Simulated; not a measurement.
# Ga8Te16La4, a composed functional: a self-consistent calculation at fixed positions

Program: an electronic-structure code (development build), plane waves with its own PAW datasets. The cell is a crystal's, with a point defect. It was generated, and needn't be a real material.

## Input

Lengths are in Å, energies in eV and positions fractional. Keys for the starting density, mixing and convergence are left out.

```yaml
crystal:
  lattice:
    - [9.860932, 5.753819, -0.131716]
    - [3.357976, -5.877354, 0.036951]
    - [3.333265, 5.937007, -11.698022]
  atoms:
    - { symbol: Ga, position: [0.116635, 0.606738, 0.003808] }
    - { symbol: Ga, position: [0.627637, 0.127489, 0.984686] }
    - { symbol: Ga, position: [0.384366, 0.881291, 0.987355] }
    - { symbol: Ga, position: [0.90446, 0.353205, 0.990823] }
    - { symbol: Ga, position: [0.116645, 0.132792, 0.50818] }
    - { symbol: Ga, position: [0.629289, 0.611745, 0.503637] }
    - { symbol: Te, position: [0.372489, 0.389353, 0.506909] }
    - { symbol: Ga, position: [0.881282, 0.875932, 0.502631] }
    - { symbol: Te, position: [0.426766, 0.571479, 0.675003] }
    - { symbol: Te, position: [0.918407, 0.108437, 0.675259] }
    - { symbol: Ga, position: [0.103853, 0.363455, 0.817438] }
    - { symbol: Te, position: [0.583991, 0.900839, 0.807456] }
    - { symbol: Te, position: [0.086937, 0.908998, 0.347987] }
    - { symbol: Te, position: [0.587395, 0.43087, 0.319478] }
    - { symbol: Te, position: [0.41225, 0.07371, 0.173468] }
    - { symbol: Te, position: [0.910016, 0.585054, 0.169098] }
    - { symbol: Te, position: [0.336194, 0.515805, 0.980638] }
    - { symbol: Te, position: [0.841927, 0.979292, 0.004956] }
    - { symbol: Te, position: [0.161454, 0.009363, 0.993203] }
    - { symbol: Te, position: [0.667367, 0.542097, 0.000709] }
    - { symbol: Te, position: [0.16368, 0.524943, 0.501192] }
    - { symbol: Te, position: [0.656117, 0.023182, 0.518172] }
    - { symbol: Te, position: [0.323129, 0.996416, 0.498057] }
    - { symbol: Te, position: [0.828642, 0.499989, 0.492628] }
    - { symbol: La, position: [0.38049, 0.095483, 0.762837] }
    - { symbol: La, position: [0.860125, 0.602107, 0.764376] }
    - { symbol: La, position: [0.128433, 0.408498, 0.245413] }
    - { symbol: La, position: [0.630772, 0.890987, 0.246426] }
kpoints:
  mp_grid: { grid: [2, 3, 2], shift: [0.0, 0.5, 0.0] }
magnetization:
  spin_polarized: false
scf:
  occupations: { method: gaussian, width: 0.0112 }
  lower_state_search: "off"
hamiltonian:
  pseudopotentials: { kind: paw }
  xc: { exchange: slater, correlation: lda }
basis:
  ecutwfc: 420
```

## Result

- Free energy: -163205.3602 eV per cell, -5828.7629 eV per atom (its zero depends on the PAW datasets)
- Energy extrapolated to zero smearing: -163205.3588 eV per cell
- Valence electrons: 404
- k-points at the start of the run: 8
- Spin: not polarised

Electrons near each atom are the smooth valence density's integral over a sphere (radii in Å: Ga 1.40, Te 1.40, La 1.40). The spheres may overlap, only waves up to 11 Å⁻¹ are summed, and the values aren't ionic charges.

| Atom | Electrons |
|---|---|
| Ga 1 | 12.23 |
| Ga 2 | 11.91 |
| Ga 3 | 12.20 |
| Ga 4 | 12.08 |
| Ga 5 | 12.42 |
| Ga 6 | 12.31 |
| Te 7 | 14.32 |
| Ga 8 | 12.24 |
| Te 9 | 14.25 |
| Te 10 | 14.24 |
| Ga 11 | 11.89 |
| Te 12 | 14.24 |
| Te 13 | 14.31 |
| Te 14 | 14.17 |
| Te 15 | 14.14 |
| Te 16 | 14.27 |
| Te 17 | 14.28 |
| Te 18 | 14.15 |
| Te 19 | 14.15 |
| Te 20 | 14.14 |
| Te 21 | 14.19 |
| Te 22 | 14.15 |
| Te 23 | 14.22 |
| Te 24 | 14.28 |
| La 25 | 8.17 |
| La 26 | 8.10 |
| La 27 | 8.07 |
| La 28 | 8.11 |

Long-wave Fourier components of the smooth valence density, as its integral over the cell times exp(-iG·r), in electrons:

| h k l | d, Å | Re | Im |
|---|---|---|---|
| 0 0 1 | 11.611 | -4.51 | 7.12 |
| 1 0 1 | 10.337 | 1.97 | -3.63 |
| 1 0 0 | 10.152 | -2.66 | -0.98 |
| 0 1 -1 | 6.517 | -2.37 | -1.81 |
| 0 1 0 | 6.479 | -1.28 | 2.27 |
| 1 0 2 | 6.475 | 16.9 | -6.56 |
| 1 0 -1 | 6.340 | 0.20 | 7.58 |
| 1 -1 1 | 5.845 | -108 | 12.5 |
| 0 0 2 | 5.805 | 108 | 1.51 |
| 1 1 0 | 5.799 | -29.4 | -8.39 |
| 2 0 1 | 5.707 | -24.3 | 6.45 |
| 1 -1 2 | 5.265 | 12.8 | -1.24 |
| 1 1 1 | 5.193 | -1.62 | -3.07 |
| 1 1 -1 | 5.183 | -14.5 | -7.28 |

This state isn't known to be the ground state.
